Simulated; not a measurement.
# O8P2H4Rb, a composed functional: a self-consistent calculation at fixed positions

Program: an electronic-structure code (development build), plane waves with its own PAW datasets. The cell is a crystal's, with a point defect. It was generated, and needn't be a real material.

## Input

Lengths are in Å, energies in eV and positions fractional. Keys for the starting density, mixing and convergence are left out.

```yaml
crystal:
  lattice:
    - [0.015292, 5.412833, 3.731406]
    - [0.136267, -5.380788, 3.684184]
    - [5.291821, -0.077235, -3.594785]
  atoms:
    - { symbol: O, position: [0.274, 0.048368, 0.059137] }
    - { symbol: O, position: [0.991953, 0.224829, 0.944283] }
    - { symbol: O, position: [0.964655, 0.237987, 0.439738] }
    - { symbol: O, position: [0.800302, 0.524673, 0.558016] }
    - { symbol: P, position: [0.999083, 0.003794, 0.005352] }
    - { symbol: P, position: [0.75187, 0.250825, 0.503224] }
    - { symbol: H, position: [0.281872, 0.915458, 0.915208] }
    - { symbol: H, position: [0.004363, 0.37128, 0.08771] }
    - { symbol: H, position: [0.111638, 0.24748, 0.583545] }
    - { symbol: H, position: [0.67386, 0.536311, 0.412172] }
    - { symbol: Rb, position: [0.269839, 0.7606, 0.500748] }
    - { symbol: O, position: [0.976625, 0.030755, 0.229111] }
    - { symbol: O, position: [0.798398, 0.729752, 0.768048] }
    - { symbol: O, position: [0.500088, 0.048693, 0.276817] }
    - { symbol: O, position: [0.785283, 0.226946, 0.726623] }
kpoints:
  mp_grid: { grid: [4, 4, 4], shift: [0.5, 0.0, 0.0] }
magnetization:
  spin_polarized: false
scf:
  occupations: { method: gaussian, width: 0.0178 }
  lower_state_search: "off"
hamiltonian:
  pseudopotentials: { kind: paw }
  xc: { exchange: r2scan, correlation: pbe }
total_charge: 2
basis:
  ecutwfc: 500
```

## Result

- Free energy: -9400.3294 eV per cell, -626.6886 eV per atom (its zero depends on the PAW datasets)
- Energy extrapolated to zero smearing: -9400.3281 eV per cell
- Valence electrons: 69
- k-points at the start of the run: 32
- Spin: not polarised

Electrons near each atom are the smooth valence density's integral over a sphere (radii in Å: O 0.95, P 1.39, H 0.66, Rb 1.40). The spheres may overlap, only waves up to 11 Å⁻¹ are summed, and the values aren't ionic charges.

| Atom | Electrons |
|---|---|
| O 1 | 5.89 |
| O 2 | 5.93 |
| O 3 | 5.96 |
| O 4 | 5.94 |
| P 5 | 8.90 |
| P 6 | 9.65 |
| H 7 | 0.75 |
| H 8 | 0.79 |
| H 9 | 0.80 |
| H 10 | 0.78 |
| Rb 11 | 7.42 |
| O 12 | 5.95 |
| O 13 | 5.74 |
| O 14 | 5.86 |
| O 15 | 6.01 |

Long-wave Fourier components of the smooth valence density, as its integral over the cell times exp(-iG·r), in electrons:

| h k l | d, Å | Re | Im |
|---|---|---|---|
| 0 1 0 | 5.401 | 15.2 | -11.7 |
| 1 -1 0 | 5.396 | -7.16 | 0.41 |
| 1 0 0 | 5.376 | 17.6 | 8.93 |
| 0 0 1 | 5.363 | -6.98 | -0.26 |
| 1 0 -1 | 5.277 | 16.1 | -11.6 |
| 0 1 -1 | 5.187 | 16.9 | 9.60 |
| 1 -1 -1 | 3.848 | 13.8 | 0.06 |
| 1 -1 1 | 3.761 | 14.7 | -0.69 |
| 1 1 -1 | 3.705 | -5.87 | 0.98 |
| 0 1 1 | 3.148 | 7.02 | -14.5 |
| 1 -2 0 | 3.121 | -10.8 | -4.19 |
| 1 0 1 | 3.118 | -8.52 | -3.90 |
| 2 -1 -1 | 3.111 | -10.6 | 4.83 |
| 1 1 0 | 3.110 | 5.59 | -17.5 |

This state isn't known to be the ground state.
